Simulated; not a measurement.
# Rh3Al3, r2SCAN: a self-consistent calculation at fixed positions

Program: an electronic-structure code (development build), plane waves with its own PAW datasets. The cell is a known structure type with other elements put in, then strained and with its atoms displaced. It was generated, and needn't be a real material.

## Input

Lengths are in Å, energies in eV and positions fractional. Keys for the starting density, mixing and convergence are left out.

```yaml
crystal:
  lattice:
    - [2.453041, 4.217398, -0.101673]
    - [-2.499062, 4.243969, -0.088146]
    - [-0.010549, -0.085466, 4.003859]
  atoms:
    - { symbol: Rh, position: [0.498955, 0.498748, 0.985782] }
    - { symbol: Rh, position: [0.493082, 0.002417, 0.014124] }
    - { symbol: Rh, position: [0.00498, 0.501313, 0.999354] }
    - { symbol: Al, position: [0.34972, 0.324184, 0.484978] }
    - { symbol: Al, position: [0.656809, 0.660919, 0.500607] }
    - { symbol: Al, position: [0.014124, 0.988157, 0.994404] }
kpoints:
  mp_grid: { grid: [4, 4, 5], shift: [0.0, 0.0, 0.0] }
magnetization:
  spin_polarized: false
scf:
  occupations: { method: fermi_dirac, width: 0.0754 }
  lower_state_search: "off"
hamiltonian:
  pseudopotentials: { kind: paw }
  xc: r2scan
basis:
  ecutwfc: 500
```

## Result

- Free energy: -20868.5365 eV per cell, -3478.0894 eV per atom (its zero depends on the PAW datasets)
- Energy extrapolated to zero smearing: -20868.4934 eV per cell
- Valence electrons: 60
- k-points at the start of the run: 42
- Spin: not polarised

Electrons near each atom are the smooth valence density's integral over a sphere (radii in Å: Rh 1.40, Al 1.40). The spheres may overlap, only waves up to 11 Å⁻¹ are summed, and the values aren't ionic charges.

| Atom | Electrons |
|---|---|
| Rh 1 | 17.21 |
| Rh 2 | 17.16 |
| Rh 3 | 17.13 |
| Al 4 | 2.84 |
| Al 5 | 2.74 |
| Al 6 | 2.63 |

Long-wave Fourier components of the smooth valence density, as its integral over the cell times exp(-iG·r), in electrons:

| h k l | d, Å | Re | Im |
|---|---|---|---|
| 0 1 0 | 4.293 | -13.5 | -0.15 |
| 1 0 0 | 4.253 | -13.7 | -1.19 |
| 1 1 0 | 4.228 | -13.3 | 0.29 |
| 0 0 1 | 4.001 | 37.8 | -0.03 |
| 1 1 -1 | 2.972 | -9.71 | -1.66 |
| 1 0 -1 | 2.954 | -9.35 | -1.03 |
| 0 1 -1 | 2.953 | -9.54 | 1.84 |
| 0 1 1 | 2.902 | -9.58 | -1.99 |
| 1 0 1 | 2.876 | -9.37 | -0.83 |
| 1 1 1 | 2.844 | -9.46 | 2.12 |
| 1 -1 0 | 2.476 | -8.59 | -0.40 |
| 1 2 0 | 2.461 | -8.64 | -0.71 |
| 2 1 0 | 2.438 | -8.55 | 1.06 |
| 0 2 0 | 2.147 | 22.0 | -0.25 |

This state isn't known to be the ground state.
